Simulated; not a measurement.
# Pt4Sn4Ca4, a composed functional: a self-consistent calculation at fixed positions

Program: an electronic-structure code (development build), plane waves with its own PAW datasets. The cell is a slab in vacuum. It was generated, and needn't be a real material.

## Input

Lengths are in Å, energies in eV and positions fractional. Keys for the starting density, mixing and convergence are left out.

```yaml
crystal:
  lattice:
    - [7.677366, 0.0, 0.0]
    - [-0.00078, 4.582968, 0.0]
    - [0.0, 0.0, 23.83645179]
  atoms:
    - { symbol: Pt, position: [0.013127, 0.011204, 0.35858908] }
    - { symbol: Pt, position: [0.016603, 0.024195, 0.54759778] }
    - { symbol: Pt, position: [0.013382, 0.516051, 0.45149301] }
    - { symbol: Pt, position: [0.032148, 0.546412, 0.64260936] }
    - { symbol: Sn, position: [0.75451, 0.025573, 0.45111429] }
    - { symbol: Sn, position: [0.760014, 0.05161, 0.6429308] }
    - { symbol: Sn, position: [0.262555, 0.507035, 0.35673344] }
    - { symbol: Sn, position: [0.280801, 0.540761, 0.54831226] }
    - { symbol: Ca, position: [0.181472, 0.019813, 0.45310095] }
    - { symbol: Ca, position: [0.198905, 0.049297, 0.6434033] }
    - { symbol: Ca, position: [0.83821, 0.504977, 0.3565967] }
    - { symbol: Ca, position: [0.850585, 0.536967, 0.54795144] }
kpoints:
  mp_grid: { grid: [3, 4, 1], shift: [0.5, 0.0, 0.0] }
magnetization:
  spin_polarized: false
scf:
  occupations: { method: fermi_dirac }
  lower_state_search: "off"
hamiltonian:
  pseudopotentials: { kind: paw }
  xc:
    exchange: { pbe: { weight: 1.0, kappa: 1.225, mu: 0.1877 } }
    correlation: pbe
efield:
  axis: 3
  dipole_correction: true
basis:
  ecutwfc: 420
```

## Result

- Free energy: -81169.2463 eV per cell, -6764.1039 eV per atom (its zero depends on the PAW datasets)
- Energy extrapolated to zero smearing: -81169.1096 eV per cell
- Valence electrons: 168
- k-points at the start of the run: 7
- Spin: not polarised

Electrons near each atom are the smooth valence density's integral over a sphere (radii in Å: Pt 1.40, Sn 1.40, Ca 1.40). The spheres may overlap, only waves up to 11 Å⁻¹ are summed, and the values aren't ionic charges.

| Atom | Electrons |
|---|---|
| Pt 1 | 17.00 |
| Pt 2 | 17.10 |
| Pt 3 | 17.11 |
| Pt 4 | 16.99 |
| Sn 5 | 12.15 |
| Sn 6 | 12.06 |
| Sn 7 | 12.09 |
| Sn 8 | 12.14 |
| Ca 9 | 8.92 |
| Ca 10 | 8.71 |
| Ca 11 | 8.71 |
| Ca 12 | 8.88 |

Long-wave Fourier components of the smooth valence density, as its integral over the cell times exp(-iG·r), in electrons:

| h k l | d, Å | Re | Im |
|---|---|---|---|
| 0 0 1 | 23.837 | -131 | -0.01 |
| 0 0 2 | 11.918 | 48.7 | 0.18 |
| 0 0 3 | 7.946 | 21.6 | -0.41 |
| 1 0 0 | 7.677 | 80.3 | -9.41 |
| 1 0 1 | 7.308 | -65.7 | 6.45 |
| 1 0 -1 | 7.308 | -60.1 | 7.70 |
| 1 0 2 | 6.454 | 24.6 | -0.69 |
| 1 0 -2 | 6.454 | 22.2 | -3.09 |
| 0 0 4 | 5.959 | -39.5 | 0.45 |
| 1 0 3 | 5.521 | 15.4 | -3.83 |
| 1 0 -3 | 5.521 | 5.49 | -0.76 |
| 0 0 5 | 4.767 | 11.4 | -0.13 |
| 1 0 4 | 4.707 | -30.8 | 4.29 |
| 1 0 -4 | 4.707 | -7.76 | 1.43 |

This state isn't known to be the ground state.
